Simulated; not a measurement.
# Cs, Hartree-Fock: a self-consistent calculation at fixed positions

Program: an electronic-structure code (development build), plane waves with its own PAW datasets. The system is an isolated atom, molecule or cluster in a periodic box.

## Input

Lengths are in Å, energies in eV and positions fractional. Keys for the starting density, mixing and convergence are left out.

```yaml
crystal:
  lattice:
    - [9.062781, 0.0, 0.0]
    - [0.0, 8.782313, 0.0]
    - [0.0, 0.0, 8.380223]
  atoms:
    - { symbol: Cs, position: [0.5, 0.5, 0.5], spin: 1.0 }
kpoints:
  mp_grid: { grid: [1, 1, 1], shift: [0, 0, 0] }
magnetization:
  spin_polarized: true
scf:
  occupations: { method: fermi_dirac }
hamiltonian:
  pseudopotentials: { kind: paw }
  xc: hf
basis:
  ecutwfc: 420
```

## Result

- Free energy: -5606.4050 eV per cell, -5606.4050 eV per atom (its zero depends on the PAW datasets)
- Energy extrapolated to zero smearing: -5606.4050 eV per cell
- Valence electrons: 9
- k-points at the start of the run: 1
- Spin: collinear
- Total spin moment of the cell: about 1.0 μB

Electrons near each atom are the smooth valence density's integral over a sphere (radii in Å: Cs 1.40). The spheres may overlap, only waves up to 11 Å⁻¹ are summed, and the values aren't ionic charges. The spin moments are the program's own, from other spheres that don't overlap.

| Atom | Electrons | Spin moment, μB |
|---|---|---|
| Cs 1 | 6.62 | 0.56 |

Long-wave Fourier components of the smooth valence density, as its integral over the cell times exp(-iG·r), in electrons:

| h k l | d, Å | Re | Im |
|---|---|---|---|
| 1 0 0 | 9.063 | -7.47 | 0.00 |
| 0 1 0 | 8.782 | -7.37 | 0.00 |
| 0 0 1 | 8.380 | -7.22 | 0.00 |
| 1 1 0 | 6.307 | 6.49 | 0.00 |
| 1 -1 0 | 6.307 | 6.49 | 0.00 |
| 1 0 1 | 6.153 | 6.40 | 0.00 |
| 1 0 -1 | 6.153 | 6.40 | 0.00 |
| 0 1 1 | 6.063 | 6.34 | 0.00 |
| 0 1 -1 | 6.063 | 6.34 | 0.00 |
| 1 1 1 | 5.039 | -5.68 | 0.00 |
| 1 1 -1 | 5.039 | -5.68 | 0.00 |
| 1 -1 1 | 5.039 | -5.68 | 0.00 |
| 1 -1 -1 | 5.039 | -5.68 | 0.00 |
| 2 0 0 | 4.531 | 5.27 | 0.00 |

This state isn't known to be the ground state.
